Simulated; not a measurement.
# B3N6NaSr4, r2SCAN: a self-consistent calculation at fixed positions

Program: an electronic-structure code (development build), plane waves with its own PAW datasets. The cell is a known structure type with other elements put in, at an estimated volume, with no exact symmetry. It was generated, and needn't be a real material.

## Input

Lengths are in Å, energies in eV and positions fractional. Keys for the starting density, mixing and convergence are left out.

```yaml
crystal:
  lattice:
    - [-3.84871102, 3.75488865, 3.73451999]
    - [3.81559907, -3.75615436, 3.70267476]
    - [3.75509092, 3.66253427, -3.73578671]
  atoms:
    - { symbol: B, position: [0.000694, 0.493469, 0.500969] }
    - { symbol: B, position: [0.498344, 0.999969, 0.495543] }
    - { symbol: B, position: [0.509462, 0.500561, 0.996302] }
    - { symbol: "N", position: [0.009196, 0.326714, 0.330248] }
    - { symbol: "N", position: [0.323739, 0.997459, 0.325506] }
    - { symbol: "N", position: [0.009093, 0.680837, 0.680556] }
    - { symbol: "N", position: [0.679983, 0.004931, 0.686099] }
    - { symbol: "N", position: [0.325157, 0.318117, 0.994945] }
    - { symbol: "N", position: [0.673834, 0.675761, 0.992416] }
    - { symbol: Na, position: [0.001841, 0.999072, 0.001567] }
    - { symbol: Sr, position: [0.499111, 0.497691, 0.49974] }
    - { symbol: Sr, position: [0.508504, 0.997776, 0.000902] }
    - { symbol: Sr, position: [0.99815, 0.002753, 0.489796] }
    - { symbol: Sr, position: [0.005298, 0.50391, 0.996349] }
kpoints:
  mp_grid: { grid: [4, 4, 4], shift: [0.5, 0.5, 0.5] }
magnetization:
  spin_polarized: false
scf:
  occupations: { method: fermi_dirac, width: 0.0205 }
  lower_state_search: "off"
hamiltonian:
  pseudopotentials: { kind: paw }
  xc: r2scan
basis:
  ecutwfc: 500
```

## Result

- Free energy: -18504.7900 eV per cell, -1321.7707 eV per atom (its zero depends on the PAW datasets)
- Energy extrapolated to zero smearing: -18504.7900 eV per cell
- Valence electrons: 88
- k-points at the start of the run: 32
- Spin: not polarised

Electrons near each atom are the smooth valence density's integral over a sphere (radii in Å: B 1.15, N 1.02, Na 1.40, Sr 1.40). The spheres may overlap, only waves up to 11 Å⁻¹ are summed, and the values aren't ionic charges.

| Atom | Electrons |
|---|---|
| B 1 | 4.48 |
| B 2 | 4.64 |
| B 3 | 4.62 |
| N 4 | 5.17 |
| N 5 | 5.22 |
| N 6 | 5.10 |
| N 7 | 5.10 |
| N 8 | 5.09 |
| N 9 | 5.22 |
| Na 10 | 8.57 |
| Sr 11 | 8.08 |
| Sr 12 | 8.08 |
| Sr 13 | 8.08 |
| Sr 14 | 8.07 |

Long-wave Fourier components of the smooth valence density, as its integral over the cell times exp(-iG·r), in electrons:

| h k l | d, Å | Re | Im |
|---|---|---|---|
| 1 -1 0 | 5.364 | 6.77 | 0.53 |
| 1 0 -1 | 5.328 | 6.73 | 0.95 |
| 0 1 0 | 5.281 | 6.99 | -0.04 |
| 0 1 -1 | 5.253 | 7.05 | 1.56 |
| 1 0 0 | 5.250 | 6.78 | -0.31 |
| 0 0 1 | 5.232 | 6.96 | 0.27 |
| 1 -1 -1 | 3.784 | 0.53 | 0.34 |
| 1 1 -1 | 3.719 | 0.53 | 0.75 |
| 1 -1 1 | 3.708 | 0.52 | -0.59 |
| 2 -1 -1 | 3.105 | -6.05 | 0.20 |
| 1 -2 0 | 3.087 | -5.62 | 0.68 |
| 2 -1 0 | 3.068 | -5.79 | 0.35 |
| 2 0 -1 | 3.064 | -5.54 | -0.67 |
| 1 -2 1 | 3.060 | -4.96 | 0.22 |

This state isn't known to be the ground state.
